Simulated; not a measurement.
# PtSb, PBE: a self-consistent calculation at fixed positions

Program: an electronic-structure code (development build), plane waves with its own PAW datasets. The cell is a crystal's, with a point defect. It was generated, and needn't be a real material.

## Input

Lengths are in Å, energies in eV and positions fractional. Keys for the starting density, mixing and convergence are left out.

```yaml
crystal:
  lattice:
    - [0.12135, 3.095616, 3.071103]
    - [3.168357, 0.120726, 3.071726]
    - [3.210975, 3.138857, 0.078109]
  atoms:
    - { symbol: Pt, position: [0.257877, 0.24779, 0.238168] }
    - { symbol: Sb, position: [0.997142, 0.022373, 0.981177] }
kpoints:
  mp_grid: { grid: [5, 5, 5], shift: [0.0, 0.0, 0.0] }
magnetization:
  spin_polarized: false
scf:
  occupations: { method: fermi_dirac }
  lower_state_search: "off"
hamiltonian:
  pseudopotentials: { kind: paw }
  xc: pbe
basis:
  ecutwfc: 420
```

## Result

- Free energy: -19007.6900 eV per cell, -9503.8450 eV per atom (its zero depends on the PAW datasets)
- Energy extrapolated to zero smearing: -19007.6626 eV per cell
- Valence electrons: 33
- k-points at the start of the run: 63
- Spin: not polarised

Electrons near each atom are the smooth valence density's integral over a sphere (radii in Å: Pt 1.40, Sb 1.40). The spheres may overlap, only waves up to 11 Å⁻¹ are summed, and the values aren't ionic charges.

| Atom | Electrons |
|---|---|
| Pt 1 | 16.96 |
| Sb 2 | 13.11 |

Long-wave Fourier components of the smooth valence density, as its integral over the cell times exp(-iG·r), in electrons:

| h k l | d, Å | Re | Im |
|---|---|---|---|
| 1 1 1 | 3.669 | 9.70 | 12.6 |
| 0 0 1 | 3.547 | 10.8 | -11.2 |
| 1 0 0 | 3.484 | 9.20 | -12.1 |
| 0 1 0 | 3.483 | 9.90 | -13.6 |
| 0 1 1 | 3.125 | -2.08 | -1.18 |
| 1 0 1 | 3.053 | -2.13 | 0.96 |
| 1 1 0 | 3.031 | -2.09 | -0.67 |
| 1 1 2 | 2.244 | 14.3 | 1.61 |
| 1 2 1 | 2.203 | 13.9 | -0.58 |
| 2 1 1 | 2.178 | 13.8 | -0.01 |
| 1 0 -1 | 2.150 | 13.5 | -1.53 |
| 1 -1 0 | 2.129 | 13.3 | 0.55 |
| 0 1 -1 | 2.125 | 13.2 | -2.05 |
| 1 2 2 | 1.921 | 6.30 | -6.00 |

This state isn't known to be the ground state.
